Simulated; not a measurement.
# CuAlS2, PBE0: a self-consistent calculation at fixed positions

Program: an electronic-structure code (development build), plane waves with its own PAW datasets. The cell is a known structure type with other elements put in, then strained and with its atoms displaced. It was generated, and needn't be a real material.

## Input

Lengths are in Å, energies in eV and positions fractional. Keys for the starting density, mixing and convergence are left out.

```yaml
crystal:
  lattice:
    - [3.323955, -0.007828, 0.004656]
    - [-1.668756, 2.871121, 0.003328]
    - [0.009099, 0.012762, 6.521838]
  atoms:
    - { symbol: Cu, position: [0.351492, 0.669765, 0.538642], spin: 1.0 }
    - { symbol: Al, position: [0.004532, 0.023313, 0.998623], spin: 0.0 }
    - { symbol: S, position: [0.362792, 0.681176, 0.19698], spin: 0.0 }
    - { symbol: S, position: [0.684804, 0.350402, 0.828748], spin: 0.0 }
kpoints:
  mp_grid: { grid: [4, 4, 2], shift: [0, 0, 0] }
magnetization:
  spin_polarized: true
scf:
  occupations: { method: fermi_dirac }
hamiltonian:
  pseudopotentials: { kind: paw }
  xc: pbe0
basis:
  ecutwfc: 420
```

## Result

The hybrid ran on the mesh above. Its free energy and density were then corrected to a 6×6×3 mesh, by adding the change that a PBE run showed between the two meshes.

- Free energy: -8970.1237 eV per cell, -2242.5309 eV per atom (its zero depends on the PAW datasets)
- Valence electrons: 34
- k-points at the start of the run: 20
- Spin: collinear, with every site's spin moment under 0.01 μB

Electrons near each atom are the smooth valence density's integral over a sphere (radii in Å: Cu 1.40, Al 1.40, S 1.32). The spheres may overlap, only waves up to 11 Å⁻¹ are summed, and the values aren't ionic charges.

| Atom | Electrons |
|---|---|
| Cu 1 | 18.28 |
| Al 2 | 3.08 |
| S 3 | 5.67 |
| S 4 | 5.74 |

Long-wave Fourier components of the smooth valence density, as the integral over the cell of the density times exp(-iG·r), in electrons:

| h k l | d, Å | Re | Im |
|---|---|---|---|
| 0 0 1 | 6.522 | -11.1 | 3.88 |
| 0 0 2 | 3.261 | 10.0 | -6.39 |
| 1 -1 0 | 2.882 | -7.84 | 13.2 |
| 1 0 0 | 2.870 | -10.7 | -11.1 |
| 0 1 0 | 2.867 | -9.00 | 12.7 |
| 1 -1 1 | 2.636 | 5.38 | -13.8 |
| 1 -1 -1 | 2.635 | 4.63 | -10.8 |
| 1 0 1 | 2.631 | 6.81 | 9.70 |
| 0 1 1 | 2.628 | 6.17 | -13.7 |
| 1 0 -1 | 2.623 | 7.83 | 12.5 |
| 0 1 -1 | 2.621 | 5.44 | -10.0 |
| 0 0 3 | 2.174 | -11.5 | 8.64 |
| 1 -1 2 | 2.160 | 2.81 | 11.7 |
| 1 0 2 | 2.159 | -11.7 | -5.07 |

This state isn't known to be the ground state.
